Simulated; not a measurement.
# Ag4As8Ce4, PBE: a self-consistent calculation at fixed positions

Program: an electronic-structure code (development build), plane waves with its own PAW datasets. The cell is a slab in vacuum. It was generated, and needn't be a real material.

## Input

Lengths are in Å, energies in eV and positions fractional. Keys for the starting density, mixing and convergence are left out.

```yaml
crystal:
  lattice:
    - [3.904003, 0.0, 0.0]
    - [0.369125, 10.586781, 0.0]
    - [0.0, 0.0, 18.920917]
  atoms:
    - { symbol: Ag, position: [0.261149, 0.004713, 0.149903] }
    - { symbol: Ag, position: [0.265221, 0.012283, 0.356114] }
    - { symbol: Ag, position: [0.744064, 0.998688, 0.053928] }
    - { symbol: Ag, position: [0.762791, 0.013749, 0.252099] }
    - { symbol: As, position: [0.252683, 0.175401, 0.050444] }
    - { symbol: As, position: [0.279342, 0.184819, 0.253304] }
    - { symbol: As, position: [0.765837, 0.831763, 0.153394] }
    - { symbol: As, position: [0.767613, 0.83547, 0.35584] }
    - { symbol: Ce, position: [0.251827, 0.731555, 0.052269] }
    - { symbol: Ce, position: [0.267205, 0.744, 0.253072] }
    - { symbol: Ce, position: [0.755253, 0.280148, 0.153188] }
    - { symbol: Ce, position: [0.775535, 0.283545, 0.353627] }
    - { symbol: As, position: [0.268215, 0.505131, 0.152772] }
    - { symbol: As, position: [0.264686, 0.519917, 0.356829] }
    - { symbol: As, position: [0.754309, 0.504019, 0.051145] }
    - { symbol: As, position: [0.772495, 0.506224, 0.251524] }
kpoints:
  mp_grid: { grid: [5, 2, 1], shift: [0.0, 0.5, 0.0] }
magnetization:
  spin_polarized: false
scf:
  occupations: { method: fermi_dirac }
  lower_state_search: "off"
hamiltonian:
  pseudopotentials: { kind: paw }
  xc: pbe
basis:
  ecutwfc: 420
```

## Result

- Free energy: -95519.2256 eV per cell, -5969.9516 eV per atom (its zero depends on the PAW datasets)
- Energy extrapolated to zero smearing: -95518.7869 eV per cell
- Valence electrons: 244
- k-points at the start of the run: 5
- Spin: not polarised

Electrons near each atom are the smooth valence density's integral over a sphere (radii in Å: Ag 1.40, As 1.40, Ce 1.40). The spheres may overlap, only waves up to 11 Å⁻¹ are summed, and the values aren't ionic charges.

| Atom | Electrons |
|---|---|
| Ag 1 | 18.34 |
| Ag 2 | 18.10 |
| Ag 3 | 18.17 |
| Ag 4 | 18.30 |
| As 5 | 14.01 |
| As 6 | 14.32 |
| As 7 | 14.35 |
| As 8 | 14.01 |
| Ce 9 | 9.36 |
| Ce 10 | 9.41 |
| Ce 11 | 9.41 |
| Ce 12 | 9.35 |
| As 13 | 14.07 |
| As 14 | 13.85 |
| As 15 | 13.92 |
| As 16 | 14.04 |

Long-wave Fourier components of the smooth valence density, as its integral over the cell times exp(-iG·r), in electrons:

| h k l | d, Å | Re | Im |
|---|---|---|---|
| 0 0 1 | 18.921 | 53.6 | -176 |
| 0 1 0 | 10.587 | 36.2 | -0.98 |
| 0 0 2 | 9.460 | -44.9 | -31.6 |
| 0 1 1 | 9.239 | 7.58 | -28.7 |
| 0 1 -1 | 9.239 | 8.53 | 23.9 |
| 0 1 2 | 7.054 | -7.88 | -4.26 |
| 0 1 -2 | 7.054 | -5.25 | 5.90 |
| 0 0 3 | 6.307 | 29.6 | -27.6 |
| 0 1 3 | 5.418 | 9.66 | -7.82 |
| 0 1 -3 | 5.418 | -0.38 | 2.92 |
| 0 2 0 | 5.293 | 55.0 | -5.17 |
| 0 2 1 | 5.098 | 11.5 | -49.8 |
| 0 2 -1 | 5.098 | 12.5 | 29.1 |
| 0 0 4 | 4.730 | -19.9 | -42.4 |

This state isn't known to be the ground state.
